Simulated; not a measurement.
# BCl3, a composed functional: a self-consistent calculation at fixed positions

Program: an electronic-structure code (development build), plane waves with its own PAW datasets. The system is an isolated atom, molecule or cluster in a periodic box.

## Input

Lengths are in Å, energies in eV and positions fractional. Keys for the starting density, mixing and convergence are left out.

```yaml
crystal:
  lattice:
    - [12.77835, 0.0, 0.0]
    - [0.0, 12.893813, 0.0]
    - [0.0, 0.0, 11.661226]
  atoms:
    - { symbol: B, position: [0.466737408, 0.502155672, 0.490215325] }
    - { symbol: Cl, position: [0.604850592, 0.497212455, 0.494234185] }
    - { symbol: Cl, position: [0.396115368, 0.608389146, 0.433003996] }
    - { symbol: Cl, position: [0.395149408, 0.391610854, 0.566996004] }
kpoints:
  mp_grid: { grid: [1, 1, 1], shift: [0, 0, 0] }
magnetization:
  spin_polarized: false
scf:
  occupations: { method: gaussian, width: 0.0431 }
hamiltonian:
  pseudopotentials: { kind: paw }
  xc: { exchange: pbesol, correlation: pbesol, exx: { coeff: 0.164 } }
basis:
  ecutwfc: 420
```

## Result

- Free energy: -3351.4578 eV per cell, -837.8644 eV per atom (its zero depends on the PAW datasets)
- Valence electrons: 24
- k-points at the start of the run: 1
- Spin: not polarised

Electrons near each atom are the smooth valence density's integral over a sphere (radii in Å: B 1.15, Cl 1.28). The spheres may overlap, only waves up to 11 Å⁻¹ are summed, and the values aren't ionic charges.

| Atom | Electrons |
|---|---|
| B 1 | 3.12 |
| Cl 2 | 6.31 |
| Cl 3 | 6.30 |
| Cl 4 | 6.21 |

Long-wave Fourier components of the smooth valence density, as its integral over the cell times exp(-iG·r), in electrons:

| h k l | d, Å | Re | Im |
|---|---|---|---|
| 0 1 0 | 12.894 | -20.0 | -0.13 |
| 1 0 0 | 12.778 | -18.7 | -4.69 |
| 0 0 1 | 11.661 | -21.7 | -0.37 |
| 1 1 0 | 9.076 | 15.7 | 2.84 |
| 1 -1 0 | 9.076 | 15.6 | 2.69 |
| 0 1 1 | 8.649 | 21.5 | 0.48 |
| 0 1 -1 | 8.649 | 14.8 | -0.24 |
| 1 0 1 | 8.614 | 17.1 | 4.10 |
| 1 0 -1 | 8.614 | 16.8 | 3.46 |
| 1 1 1 | 7.162 | -16.9 | -4.41 |
| 1 1 -1 | 7.162 | -11.6 | 0.03 |
| 1 -1 1 | 7.162 | -11.8 | -0.44 |
| 1 -1 -1 | 7.162 | -16.6 | -3.66 |
| 0 2 0 | 6.447 | 10.8 | 0.19 |

This state isn't known to be the ground state.
